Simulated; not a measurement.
# PaO2, r2SCAN: a self-consistent calculation at fixed positions

Program: an electronic-structure code (development build), plane waves with its own PAW datasets. The cell matches entry 9009026 of the Crystallography Open Database, at 1.039 times its volume per atom.

## Input

Lengths are in Å, energies in eV and positions fractional. Keys for the starting density, mixing and convergence are left out.

```yaml
crystal:
  lattice:
    - [0.0, 2.787793, 2.787793]
    - [2.787793, 0.0, 2.787793]
    - [2.787793, 2.787793, 0.0]
  atoms:
    - { symbol: Pa, position: [0.0, 0.0, 0.0] }
    - { symbol: O, position: [0.25, 0.25, 0.25] }
    - { symbol: O, position: [0.75, 0.75, 0.75] }
kpoints:
  mp_grid: { grid: [6, 6, 6], shift: [0.0, 0.0, 0.0] }
magnetization:
  spin_polarized: false
scf:
  occupations: { method: fermi_dirac }
  lower_state_search: "off"
hamiltonian:
  pseudopotentials: { kind: paw }
  xc: r2scan
basis:
  ecutwfc: 500
```

## Result

- Free energy: -14800.9369 eV per cell, -4933.6456 eV per atom (its zero depends on the PAW datasets)
- Energy extrapolated to zero smearing: -14800.8838 eV per cell
- Valence electrons: 25
- k-points at the start of the run: 16
- Spin: not polarised

Electrons near each atom are the smooth valence density's integral over a sphere (radii in Å: Pa 1.40, O 0.95). The spheres may overlap, only waves up to 11 Å⁻¹ are summed, and the values aren't ionic charges.

| Atom | Electrons |
|---|---|
| Pa 1 | 9.64 |
| O 2 | 5.74 |
| O 3 | 5.74 |

Long-wave Fourier components of the smooth valence density, as its integral over the cell times exp(-iG·r), in electrons:

| h k l | d, Å | Re | Im |
|---|---|---|---|
| 0 0 1 | 3.219 | 5.30 | 0.00 |
| 0 1 0 | 3.219 | 5.30 | 0.00 |
| 1 0 0 | 3.219 | 5.30 | 0.00 |
| 1 1 1 | 3.219 | 5.30 | 0.00 |
| 0 1 1 | 2.788 | -4.52 | 0.00 |
| 1 0 1 | 2.788 | -4.52 | 0.00 |
| 1 1 0 | 2.788 | -4.52 | 0.00 |
| 1 2 1 | 1.971 | 7.58 | 0.00 |
| 2 1 1 | 1.971 | 7.58 | 0.00 |
| 0 1 -1 | 1.971 | 7.58 | 0.00 |
| 1 0 -1 | 1.971 | 7.58 | 0.00 |
| 1 1 2 | 1.971 | 7.58 | 0.00 |
| 1 -1 0 | 1.971 | 7.58 | 0.00 |
| 0 1 2 | 1.681 | 0.72 | 0.00 |

This state isn't known to be the ground state.
